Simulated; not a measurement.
# F6AgPt, PBE: a self-consistent calculation at fixed positions

Program: an electronic-structure code (development build), plane waves with its own PAW datasets. The cell is a known structure type with other elements put in, then strained and with its atoms displaced. It was generated, and needn't be a real material.

## Input

Lengths are in Å, energies in eV and positions fractional. Keys for the starting density, mixing and convergence are left out.

```yaml
crystal:
  lattice:
    - [5.035238, 0.03526, 0.002291]
    - [-2.487083, 4.363718, -0.011501]
    - [-2.505259, 1.431431, 4.801848]
  atoms:
    - { symbol: F, position: [0.335982, 0.140857, 0.796421] }
    - { symbol: F, position: [0.90598, 0.41045, 0.765788] }
    - { symbol: F, position: [0.66537, 0.784199, 0.781195] }
    - { symbol: F, position: [0.774452, 0.949881, 0.202169] }
    - { symbol: F, position: [0.018854, 0.592527, 0.202938] }
    - { symbol: F, position: [0.398427, 0.248428, 0.220012] }
    - { symbol: Ag, position: [0.442456, 0.427228, 0.491271] }
    - { symbol: Pt, position: [0.001323, 0.007385, 0.012807] }
kpoints:
  mp_grid: { grid: [4, 4, 4], shift: [0.0, 0.5, 0.5] }
magnetization:
  spin_polarized: false
scf:
  occupations: { method: fermi_dirac, width: 0.0697 }
  lower_state_search: "off"
hamiltonian:
  pseudopotentials: { kind: paw }
  xc: pbe
basis:
  ecutwfc: 420
```

## Result

- Free energy: -24954.1876 eV per cell, -3119.2734 eV per atom (its zero depends on the PAW datasets)
- Energy extrapolated to zero smearing: -24954.1246 eV per cell
- Valence electrons: 79
- k-points at the start of the run: 32
- Spin: not polarised

Electrons near each atom are the smooth valence density's integral over a sphere (radii in Å: F 0.96, Ag 1.40, Pt 1.40). The spheres may overlap, only waves up to 11 Å⁻¹ are summed, and the values aren't ionic charges.

| Atom | Electrons |
|---|---|
| F 1 | 6.79 |
| F 2 | 6.67 |
| F 3 | 6.78 |
| F 4 | 6.83 |
| F 5 | 6.71 |
| F 6 | 6.78 |
| Ag 7 | 18.48 |
| Pt 8 | 18.10 |

Long-wave Fourier components of the smooth valence density, as its integral over the cell times exp(-iG·r), in electrons:

| h k l | d, Å | Re | Im |
|---|---|---|---|
| 0 0 1 | 4.806 | 7.00 | -1.66 |
| 1 0 0 | 4.200 | 0.19 | -0.26 |
| 0 1 0 | 4.197 | 0.49 | -10.2 |
| 1 -1 -1 | 4.152 | -0.23 | 3.45 |
| 1 0 -1 | 3.753 | 28.1 | 8.76 |
| 0 1 1 | 3.736 | 26.7 | 4.43 |
| 1 -1 0 | 3.723 | 27.7 | -4.81 |
| 0 1 -1 | 2.790 | 21.0 | 5.64 |
| 1 0 1 | 2.784 | 19.0 | 2.13 |
| 1 -1 -2 | 2.768 | 19.3 | 0.94 |
| 1 1 0 | 2.542 | -2.50 | 12.8 |
| 2 -1 -1 | 2.517 | 10.4 | 4.56 |
| 1 -2 -1 | 2.511 | 5.84 | -6.18 |
| 1 0 -2 | 2.412 | -3.94 | -1.90 |

This state isn't known to be the ground state.
